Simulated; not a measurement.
# Pt2Si2Th, a composed functional: a self-consistent calculation at fixed positions

Program: an electronic-structure code (development build), plane waves with its own PAW datasets. The cell is a known structure type with other elements put in, at an estimated volume. It was generated, and needn't be a real material.

## Input

Lengths are in Å, energies in eV and positions fractional. Keys for the starting density, mixing and convergence are left out.

```yaml
crystal:
  lattice:
    - [0.0, 4.296569, 0.0]
    - [4.296569, 0.0, 0.0]
    - [2.148284, 2.148284, -4.957685]
  atoms:
    - { symbol: Pt, position: [0.75, 0.25, 0.5] }
    - { symbol: Pt, position: [0.25, 0.75, 0.5] }
    - { symbol: Si, position: [0.375, 0.375, 0.25] }
    - { symbol: Si, position: [0.625, 0.625, 0.75] }
    - { symbol: Th, position: [0.0, 0.0, 0.0] }
kpoints:
  mp_grid: { grid: [5, 5, 4], shift: [0.0, 0.0, 0.5] }
magnetization:
  spin_polarized: false
scf:
  occupations: { method: fermi_dirac, width: 0.0647 }
  lower_state_search: "off"
hamiltonian:
  pseudopotentials: { kind: paw }
  xc: { exchange: { slater: 0.68, rpw86: 0.32 }, correlation: pbe }
basis:
  ecutwfc: 420
```

## Result

- Free energy: -38769.2064 eV per cell, -7753.8413 eV per atom (its zero depends on the PAW datasets)
- Energy extrapolated to zero smearing: -38769.1843 eV per cell
- Valence electrons: 56
- k-points at the start of the run: 30
- Spin: not polarised

Electrons near each atom are the smooth valence density's integral over a sphere (radii in Å: Pt 1.40, Si 1.40, Th 1.40). The spheres may overlap, only waves up to 11 Å⁻¹ are summed, and the values aren't ionic charges.

| Atom | Electrons |
|---|---|
| Pt 1 | 17.19 |
| Pt 2 | 17.19 |
| Si 3 | 3.71 |
| Si 4 | 3.71 |
| Th 5 | 8.46 |

Long-wave Fourier components of the smooth valence density, as its integral over the cell times exp(-iG·r), in electrons:

| h k l | d, Å | Re | Im |
|---|---|---|---|
| 0 0 1 | 4.958 | -21.9 | 0.00 |
| 0 1 0 | 3.942 | 3.23 | 0.00 |
| 1 0 0 | 3.942 | 3.23 | 0.00 |
| 0 1 1 | 3.942 | 3.23 | 0.00 |
| 1 0 1 | 3.942 | 3.23 | 0.00 |
| 1 1 1 | 3.038 | -16.0 | 0.00 |
| 1 -1 0 | 3.038 | -16.0 | 0.00 |
| 0 1 2 | 2.620 | 3.59 | 0.00 |
| 0 1 -1 | 2.620 | 3.59 | 0.00 |
| 1 0 2 | 2.620 | 3.59 | 0.00 |
| 1 0 -1 | 2.620 | 3.59 | 0.00 |
| 1 1 0 | 2.590 | 21.2 | 0.00 |
| 1 1 2 | 2.590 | 21.2 | 0.00 |
| 1 -1 1 | 2.590 | 21.2 | 0.00 |

This state isn't known to be the ground state.
